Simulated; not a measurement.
# K2O2Au2, PBE0: a self-consistent calculation at fixed positions

Program: an electronic-structure code (development build), plane waves with its own PAW datasets. The cell is a known structure type with other elements put in, at an estimated volume. It was generated, and needn't be a real material.

## Input

Lengths are in Å, energies in eV and positions fractional. Keys for the starting density, mixing and convergence are left out.

```yaml
crystal:
  lattice:
    - [2.968208, 3.705324, 0.0]
    - [2.968208, -3.705324, 0.0]
    - [0.0, 0.0, -6.098907]
  atoms:
    - { symbol: K, position: [0.3655, 0.6345, 0.75] }
    - { symbol: K, position: [0.6345, 0.3655, 0.25] }
    - { symbol: O, position: [0.7847, 0.2153, 0.75] }
    - { symbol: O, position: [0.2153, 0.7847, 0.25] }
    - { symbol: Au, position: [0.0, 0.0, 0.0] }
    - { symbol: Au, position: [0.0, 0.0, 0.5] }
kpoints:
  mp_grid: { grid: [2, 2, 2], shift: [0, 0, 0] }
magnetization:
  spin_polarized: false
scf:
  occupations: { method: fermi_dirac }
hamiltonian:
  pseudopotentials: { kind: paw }
  xc: pbe0
basis:
  ecutwfc: 420
```

## Result

The hybrid ran on the mesh above. Its free energy and density were then corrected to a 4×4×3 mesh, by adding the change that a PBE run showed between the two meshes.

- Free energy: -30509.4420 eV per cell, -5084.9070 eV per atom (its zero depends on the PAW datasets)
- Valence electrons: 68
- k-points at the start of the run: 6
- Spin: not polarised

Electrons near each atom are the smooth valence density's integral over a sphere (radii in Å: K 1.40, O 0.95, Au 1.40). The spheres may overlap, only waves up to 11 Å⁻¹ are summed, and the values aren't ionic charges.

| Atom | Electrons |
|---|---|
| K 1 | 7.84 |
| K 2 | 7.84 |
| O 3 | 5.49 |
| O 4 | 5.49 |
| Au 5 | 17.78 |
| Au 6 | 17.78 |

Long-wave Fourier components of the smooth valence density, as the integral over the cell of the density times exp(-iG·r), in electrons:

| h k l | d, Å | Re | Im |
|---|---|---|---|
| 0 1 0 | 4.633 | 24.1 | 0.00 |
| 1 0 0 | 4.633 | 24.1 | 0.00 |
| 1 -1 0 | 3.705 | 16.7 | 0.00 |
| 0 1 1 | 3.689 | 0.95 | 0.00 |
| 0 1 -1 | 3.689 | -0.95 | 0.00 |
| 1 0 1 | 3.689 | -0.95 | 0.00 |
| 1 0 -1 | 3.689 | 0.95 | 0.00 |
| 1 -1 1 | 3.167 | -14.2 | 0.00 |
| 1 -1 -1 | 3.167 | 14.2 | 0.00 |
| 0 0 2 | 3.050 | 4.36 | 0.00 |
| 1 1 0 | 2.968 | 41.8 | 0.00 |
| 0 1 2 | 2.547 | 24.0 | 0.00 |
| 0 1 -2 | 2.547 | 24.0 | 0.00 |
| 1 0 2 | 2.547 | 24.0 | 0.00 |

This state isn't known to be the ground state.
